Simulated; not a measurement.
# Ti2As2Mg2, PBE: a self-consistent calculation at fixed positions

Program: an electronic-structure code (development build), plane waves with its own PAW datasets. The cell is a known structure type with other elements put in, then strained and with its atoms displaced. It was generated, and needn't be a real material.

## Input

Lengths are in Å, energies in eV and positions fractional. Keys for the starting density, mixing and convergence are left out.

```yaml
crystal:
  lattice:
    - [3.948335, 0.00738, 0.011877]
    - [0.00738, 3.942316, 0.011553]
    - [0.018705, 0.018194, 6.20627]
  atoms:
    - { symbol: Ti, position: [0.00182, 0.974691, 0.98631] }
    - { symbol: Ti, position: [0.514955, 0.47986, 0.992887] }
    - { symbol: As, position: [0.495781, 0.972534, 0.67345] }
    - { symbol: As, position: [0.008722, 0.467541, 0.334756] }
    - { symbol: Mg, position: [0.530441, 0.970034, 0.259089] }
    - { symbol: Mg, position: [0.043057, 0.508429, 0.756095] }
kpoints:
  mp_grid: { grid: [5, 5, 3], shift: [0.5, 0.0, 0.0] }
magnetization:
  spin_polarized: false
scf:
  occupations: { method: fermi_dirac, width: 0.0104 }
  lower_state_search: "off"
hamiltonian:
  pseudopotentials: { kind: paw }
  xc: pbe
basis:
  ecutwfc: 420
```

## Result

- Free energy: -18559.0253 eV per cell, -3093.1709 eV per atom (its zero depends on the PAW datasets)
- Energy extrapolated to zero smearing: -18559.0246 eV per cell
- Valence electrons: 74
- k-points at the start of the run: 38
- Spin: not polarised

Electrons near each atom are the smooth valence density's integral over a sphere (radii in Å: Ti 1.40, As 1.40, Mg 1.40). The spheres may overlap, only waves up to 11 Å⁻¹ are summed, and the values aren't ionic charges.

| Atom | Electrons |
|---|---|
| Ti 1 | 11.26 |
| Ti 2 | 11.24 |
| As 3 | 14.22 |
| As 4 | 14.11 |
| Mg 5 | 9.43 |
| Mg 6 | 9.65 |

Long-wave Fourier components of the smooth valence density, as its integral over the cell times exp(-iG·r), in electrons:

| h k l | d, Å | Re | Im |
|---|---|---|---|
| 0 0 1 | 6.206 | 7.75 | 1.72 |
| 1 0 0 | 3.948 | -0.12 | -0.83 |
| 0 1 0 | 3.942 | -0.10 | 1.85 |
| 1 0 1 | 3.340 | 3.38 | -3.06 |
| 0 1 1 | 3.337 | -2.92 | 4.52 |
| 1 0 -1 | 3.322 | -2.89 | 4.89 |
| 0 1 -1 | 3.319 | 2.25 | -3.58 |
| 0 0 2 | 3.103 | -10.2 | 3.95 |
| 1 1 0 | 2.795 | -18.6 | 0.11 |
| 1 -1 0 | 2.784 | -18.4 | 5.21 |
| 1 1 1 | 2.557 | 19.5 | 3.73 |
| 1 -1 1 | 2.541 | 22.8 | -4.18 |
| 1 -1 -1 | 2.540 | 18.9 | -4.36 |
| 1 1 -1 | 2.540 | 22.8 | 1.70 |

This state isn't known to be the ground state.
